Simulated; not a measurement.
# Rh4Eu2, PBE +U: a self-consistent calculation at fixed positions

Program: an electronic-structure code (development build), plane waves with its own PAW datasets. The cell matches entry 1524593 of the Crystallography Open Database, at 1.045 times its volume per atom.

## Input

Lengths are in Å, energies in eV and positions fractional. Keys for the starting density, mixing and convergence are left out.

```yaml
crystal:
  lattice:
    - [0.0, 3.81622168, 3.81622168]
    - [3.81622168, 0.0, 3.81622168]
    - [3.81622168, 3.81622168, 0.0]
  atoms:
    - { symbol: Rh, position: [0.625, 0.625, 0.625] }
    - { symbol: Rh, position: [0.125, 0.625, 0.625] }
    - { symbol: Rh, position: [0.625, 0.625, 0.125] }
    - { symbol: Rh, position: [0.625, 0.125, 0.625] }
    - { symbol: Eu, position: [0.0, 0.0, 0.0] }
    - { symbol: Eu, position: [0.25, 0.25, 0.25] }
kpoints:
  mp_grid: { grid: [4, 4, 4], shift: [0.0, 0.0, 0.0] }
magnetization:
  spin_polarized: true
scf:
  occupations: { method: cold, width: 0.0654 }
hamiltonian:
  pseudopotentials: { kind: paw }
  xc: pbe
  hubbard:
    projectors: all-electron-ortho-atomic
    sites: [{ species: Eu, l: f, u_eff: 5.31 }]
basis:
  ecutwfc: 420
```

## Result

- Free energy: -43145.8072 eV per cell, -7190.9679 eV per atom (its zero depends on the PAW datasets)
- Energy extrapolated to zero smearing: -43145.8058 eV per cell
- Valence electrons: 102
- k-points at the start of the run: 8
- Spin: collinear
- Total spin moment of the cell: about 13.0 μB

Electrons near each atom are the smooth valence density's integral over a sphere (radii in Å: Rh 1.40, Eu 1.40). The spheres may overlap, only waves up to 11 Å⁻¹ are summed, and the values aren't ionic charges. The spin moments are the program's own, from other spheres that don't overlap.

| Atom | Electrons | Spin moment, μB |
|---|---|---|
| Rh 1 | 16.30 | -0.28 |
| Rh 2 | 16.30 | -0.28 |
| Rh 3 | 16.30 | -0.28 |
| Rh 4 | 16.30 | -0.28 |
| Eu 5 | 15.00 | 6.87 |
| Eu 6 | 15.00 | 6.87 |

Long-wave Fourier components of the smooth valence density, as its integral over the cell times exp(-iG·r), in electrons:

| h k l | d, Å | Re | Im |
|---|---|---|---|
| 0 0 1 | 4.407 | -6.48 | 6.48 |
| 0 1 0 | 4.407 | -6.48 | 6.48 |
| 1 0 0 | 4.407 | -6.48 | 6.48 |
| 1 1 1 | 4.407 | -6.48 | -6.48 |
| 0 1 -1 | 2.699 | 17.5 | 0.00 |
| 1 0 -1 | 2.699 | 17.5 | 0.00 |
| 1 1 2 | 2.699 | 17.5 | 0.00 |
| 1 2 1 | 2.699 | 17.5 | 0.00 |
| 1 -1 0 | 2.699 | 17.5 | 0.00 |
| 2 1 1 | 2.699 | 17.5 | 0.00 |
| 1 2 0 | 2.301 | 18.9 | 18.9 |
| 1 -1 1 | 2.301 | 18.9 | -18.9 |
| 1 -1 -1 | 2.301 | 18.9 | 18.9 |
| 2 1 0 | 2.301 | 18.9 | 18.9 |

This state isn't known to be the ground state.
